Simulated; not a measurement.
# Bi4O8HoBr2Sm, r2SCAN: a self-consistent calculation at fixed positions

Program: an electronic-structure code (development build), plane waves with its own PAW datasets. The cell is a stack of two films. It was generated, and needn't be a real material.

## Input

Lengths are in Å, energies in eV and positions fractional. Keys for the starting density, mixing and convergence are left out.

```yaml
crystal:
  lattice:
    - [3.918431, 0.012758, -0.006722]
    - [0.030218, 9.307065, -0.042217]
    - [-0.014686, -0.038941, 8.548679]
  atoms:
    - { symbol: Bi, position: [0.724569, 0.491899, 0.31542] }
    - { symbol: Bi, position: [0.71885, 0.033978, 0.320967] }
    - { symbol: O, position: [0.27832, 0.60651, 0.311007] }
    - { symbol: O, position: [0.684366, 0.613278, 0.095415] }
    - { symbol: O, position: [0.230036, 0.906428, 0.306244] }
    - { symbol: O, position: [0.753667, 0.929809, 0.069577] }
    - { symbol: Ho, position: [0.338125, 0.7949, 0.120561] }
    - { symbol: Br, position: [0.286246, 0.230956, 0.07043] }
    - { symbol: Br, position: [0.470977, 0.619114, 0.628488] }
    - { symbol: Bi, position: [0.003082, 0.84321, 0.805111] }
    - { symbol: Bi, position: [0.949745, 0.369396, 0.84586] }
    - { symbol: O, position: [0.446674, 0.961879, 0.839809] }
    - { symbol: O, position: [0.976174, 0.972927, 0.635538] }
    - { symbol: O, position: [0.515785, 0.296191, 0.800713] }
    - { symbol: O, position: [0.893863, 0.272371, 0.612692] }
    - { symbol: Sm, position: [0.503969, 0.13404, 0.593385] }
kpoints:
  mp_grid: { grid: [5, 2, 2], shift: [0.5, 0.0, 0.0] }
magnetization:
  spin_polarized: false
scf:
  occupations: { method: fermi_dirac, width: 0.0345 }
  lower_state_search: standard
hamiltonian:
  pseudopotentials: { kind: paw }
  xc: r2scan
basis:
  ecutwfc: 500
```

## Result

- Free energy: -79357.2841 eV per cell, -4959.8303 eV per atom (its zero depends on the PAW datasets)
- Energy extrapolated to zero smearing: -79357.2091 eV per cell
- Valence electrons: 159
- k-points at the start of the run: 12
- Spin: not polarised

Electrons near each atom are the smooth valence density's integral over a sphere (radii in Å: Bi 1.40, O 0.95, Ho 1.40, Br 1.40, Sm 1.40). The spheres may overlap, only waves up to 11 Å⁻¹ are summed, and the values aren't ionic charges.

| Atom | Electrons |
|---|---|
| Bi 1 | 12.71 |
| Bi 2 | 12.73 |
| O 3 | 5.66 |
| O 4 | 5.60 |
| O 5 | 5.73 |
| O 6 | 5.61 |
| Ho 7 | 19.31 |
| Br 8 | 6.12 |
| Br 9 | 6.08 |
| Bi 10 | 13.05 |
| Bi 11 | 13.02 |
| O 12 | 5.63 |
| O 13 | 5.76 |
| O 14 | 5.85 |
| O 15 | 5.73 |
| Sm 16 | 13.98 |

Long-wave Fourier components of the smooth valence density, as its integral over the cell times exp(-iG·r), in electrons:

| h k l | d, Å | Re | Im |
|---|---|---|---|
| 0 1 0 | 9.307 | 19.4 | 8.07 |
| 0 0 1 | 8.548 | 7.11 | -2.13 |
| 0 1 -1 | 6.324 | -26.0 | 13.8 |
| 0 1 1 | 6.267 | 21.2 | 23.4 |
| 0 2 0 | 4.653 | 3.69 | 16.0 |
| 0 0 2 | 4.274 | -26.1 | -7.37 |
| 0 2 -1 | 4.103 | -4.65 | 43.0 |
| 0 2 1 | 4.072 | -31.9 | 11.4 |
| 1 0 0 | 3.918 | -11.4 | 6.66 |
| 0 1 -2 | 3.898 | -7.21 | 5.06 |
| 0 1 2 | 3.871 | 11.0 | -17.6 |
| 1 1 0 | 3.620 | 14.9 | -7.11 |
| 1 -1 0 | 3.603 | -22.1 | -5.36 |
| 1 0 -1 | 3.567 | 4.06 | -25.1 |

This state isn't known to be the ground state.
